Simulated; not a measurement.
# RuSb, PBE: a self-consistent calculation at fixed positions

Program: an electronic-structure code (development build), plane waves with its own PAW datasets. The cell is a known structure type with other elements put in, at an estimated volume. It was generated, and needn't be a real material.

## Input

Lengths are in Å, energies in eV and positions fractional. Keys for the starting density, mixing and convergence are left out.

```yaml
crystal:
  lattice:
    - [0.0, 2.929723, 2.929723]
    - [2.929723, 0.0, 2.929723]
    - [2.929723, 2.929723, 0.0]
  atoms:
    - { symbol: Ru, position: [0.0, 0.0, 0.0] }
    - { symbol: Sb, position: [0.5, 0.5, 0.5] }
kpoints:
  mp_grid: { grid: [5, 5, 5], shift: [0.0, 0.0, 0.0] }
magnetization:
  spin_polarized: false
scf:
  occupations: { method: gaussian, width: 0.0133 }
  lower_state_search: "off"
hamiltonian:
  pseudopotentials: { kind: paw }
  xc: pbe
basis:
  ecutwfc: 420
```

## Result

- Free energy: -12361.4883 eV per cell, -6180.7442 eV per atom (its zero depends on the PAW datasets)
- Energy extrapolated to zero smearing: -12361.4878 eV per cell
- Valence electrons: 31
- k-points at the start of the run: 10
- Spin: not polarised

Electrons near each atom are the smooth valence density's integral over a sphere (radii in Å: Ru 1.40, Sb 1.40). The spheres may overlap, only waves up to 11 Å⁻¹ are summed, and the values aren't ionic charges.

| Atom | Electrons |
|---|---|
| Ru 1 | 14.79 |
| Sb 2 | 12.96 |

Long-wave Fourier components of the smooth valence density, as its integral over the cell times exp(-iG·r), in electrons:

| h k l | d, Å | Re | Im |
|---|---|---|---|
| 0 0 1 | 3.383 | 0.99 | 0.00 |
| 0 1 0 | 3.383 | 0.99 | 0.00 |
| 1 0 0 | 3.383 | 0.99 | 0.00 |
| 1 1 1 | 3.383 | 0.99 | 0.00 |
| 0 1 1 | 2.930 | 18.0 | 0.00 |
| 1 0 1 | 2.930 | 18.0 | 0.00 |
| 1 1 0 | 2.930 | 18.0 | 0.00 |
| 1 2 1 | 2.072 | 12.3 | 0.00 |
| 2 1 1 | 2.072 | 12.3 | 0.00 |
| 0 1 -1 | 2.072 | 12.3 | 0.00 |
| 1 0 -1 | 2.072 | 12.3 | 0.00 |
| 1 1 2 | 2.072 | 12.3 | 0.00 |
| 1 -1 0 | 2.072 | 12.3 | 0.00 |
| 0 1 2 | 1.767 | -0.39 | 0.00 |

This state isn't known to be the ground state.
